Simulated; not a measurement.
# NiNaAg3, a composed functional: a self-consistent calculation at fixed positions

Program: an electronic-structure code (development build), plane waves with its own PAW datasets. The cell is a known structure type with other elements put in, at an estimated volume. It was generated, and needn't be a real material.

## Input

Lengths are in Å, energies in eV and positions fractional. Keys for the starting density, mixing and convergence are left out.

```yaml
crystal:
  lattice:
    - [4.191091, 0.0, 0.0]
    - [0.0, 4.191091, 0.0]
    - [0.0, 0.0, 4.191091]
  atoms:
    - { symbol: Ni, position: [0.0, 0.0, 0.0] }
    - { symbol: Na, position: [0.5, 0.5, 0.5] }
    - { symbol: Ag, position: [0.5, 0.0, 0.0] }
    - { symbol: Ag, position: [0.0, 0.5, 0.0] }
    - { symbol: Ag, position: [0.0, 0.0, 0.5] }
kpoints:
  mp_grid: { grid: [4, 4, 4], shift: [0.0, 0.0, 0.0] }
magnetization:
  spin_polarized: false
scf:
  occupations: { method: fermi_dirac }
  lower_state_search: "off"
hamiltonian:
  pseudopotentials: { kind: paw }
  xc: { exchange: { pbe: 0.28, slater: 0.72 }, correlation: lda }
basis:
  ecutwfc: 420
```

## Result

- Free energy: -29799.4578 eV per cell, -5959.8916 eV per atom (its zero depends on the PAW datasets)
- Energy extrapolated to zero smearing: -29799.4205 eV per cell
- Valence electrons: 84
- k-points at the start of the run: 10
- Spin: not polarised

Electrons near each atom are the smooth valence density's integral over a sphere (radii in Å: Ni 1.38, Na 1.40, Ag 1.40). The spheres may overlap, only waves up to 11 Å⁻¹ are summed, and the values aren't ionic charges.

| Atom | Electrons |
|---|---|
| Ni 1 | 20.13 |
| Na 2 | 8.42 |
| Ag 3 | 18.74 |
| Ag 4 | 18.74 |
| Ag 5 | 18.74 |

Long-wave Fourier components of the smooth valence density, as its integral over the cell times exp(-iG·r), in electrons:

| h k l | d, Å | Re | Im |
|---|---|---|---|
| 0 0 1 | 4.191 | 23.2 | 0.00 |
| 0 1 0 | 4.191 | 23.2 | 0.00 |
| 1 0 0 | 4.191 | 23.2 | 0.00 |
| 0 1 1 | 2.963 | 7.70 | 0.00 |
| 0 1 -1 | 2.963 | 7.70 | 0.00 |
| 1 0 1 | 2.963 | 7.70 | 0.00 |
| 1 0 -1 | 2.963 | 7.70 | 0.00 |
| 1 1 0 | 2.963 | 7.70 | 0.00 |
| 1 -1 0 | 2.963 | 7.70 | 0.00 |
| 1 1 1 | 2.420 | -25.2 | 0.00 |
| 1 1 -1 | 2.420 | -25.2 | 0.00 |
| 1 -1 1 | 2.420 | -25.2 | 0.00 |
| 1 -1 -1 | 2.420 | -25.2 | 0.00 |
| 0 0 2 | 2.095 | 43.0 | 0.00 |

This state isn't known to be the ground state.
